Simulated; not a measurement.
# Fe2F4, PBE +U: a self-consistent calculation at fixed positions

Program: an electronic-structure code (development build), plane waves with its own PAW datasets. The cell is a known structure type with other elements put in, at an estimated volume. It was generated, and needn't be a real material.

## Input

Lengths are in Å, energies in eV and positions fractional. Keys for the starting density, mixing and convergence are left out.

```yaml
crystal:
  lattice:
    - [4.92559087, 0.0, 0.0]
    - [0.0, 4.92559087, 0.0]
    - [0.0, 0.0, 3.23784542]
  atoms:
    - { symbol: Fe, position: [0.0, 0.0, 0.0], spin: 4.0 }
    - { symbol: Fe, position: [0.5, 0.5, 0.5], spin: -4.0 }
    - { symbol: F, position: [0.304, 0.304, 0.0] }
    - { symbol: F, position: [0.696, 0.696, 0.0] }
    - { symbol: F, position: [0.804, 0.196, 0.5] }
    - { symbol: F, position: [0.196, 0.804, 0.5] }
kpoints:
  mp_grid: { grid: [4, 4, 6], shift: [0.5, 0.5, 0.5] }
magnetization:
  spin_polarized: true
scf:
  occupations: { method: gaussian, width: 0.0208 }
hamiltonian:
  pseudopotentials: { kind: paw }
  xc: pbe
  hubbard:
    projectors: all-electron-ortho-atomic
    sites: [{ species: Fe, l: d, u_eff: 6.38 }]
basis:
  ecutwfc: 420
```

## Result

- Free energy: -12193.1933 eV per cell, -2032.1989 eV per atom (its zero depends on the PAW datasets)
- Energy extrapolated to zero smearing: -12193.1933 eV per cell
- Valence electrons: 60
- k-points at the start of the run: 18
- Spin: collinear
- Total spin moment of the cell: about 0.0 μB

Electrons near each atom are the smooth valence density's integral over a sphere (radii in Å: Fe 1.40, F 0.96). The spheres may overlap, only waves up to 11 Å⁻¹ are summed, and the values aren't ionic charges. The spin moments are the program's own, from other spheres that don't overlap.

| Atom | Electrons | Spin moment, μB |
|---|---|---|
| Fe 1 | 15.11 | 3.52 |
| Fe 2 | 15.11 | -3.52 |
| F 3 | 6.73 | -0.01 |
| F 4 | 6.73 | -0.01 |
| F 5 | 6.73 | 0.01 |
| F 6 | 6.73 | 0.01 |

Long-wave Fourier components of the smooth valence density, as its integral over the cell times exp(-iG·r), in electrons:

| h k l | d, Å | Re | Im |
|---|---|---|---|
| 1 1 0 | 3.483 | 26.7 | 0.00 |
| 1 -1 0 | 3.483 | 26.7 | 0.00 |
| 0 1 1 | 2.706 | 14.3 | 0.00 |
| 0 1 -1 | 2.706 | 14.3 | 0.00 |
| 1 0 1 | 2.706 | 14.3 | 0.00 |
| 1 0 -1 | 2.706 | 14.3 | 0.00 |
| 0 2 0 | 2.463 | 5.04 | 0.00 |
| 2 0 0 | 2.463 | 5.04 | 0.00 |
| 1 1 1 | 2.371 | -16.6 | 0.00 |
| 1 1 -1 | 2.371 | -16.6 | 0.00 |
| 1 -1 1 | 2.371 | 16.6 | 0.00 |
| 1 -1 -1 | 2.371 | 16.6 | 0.00 |
| 1 2 0 | 2.203 | 10.7 | 0.00 |
| 1 -2 0 | 2.203 | -10.7 | 0.00 |

This state isn't known to be the ground state.
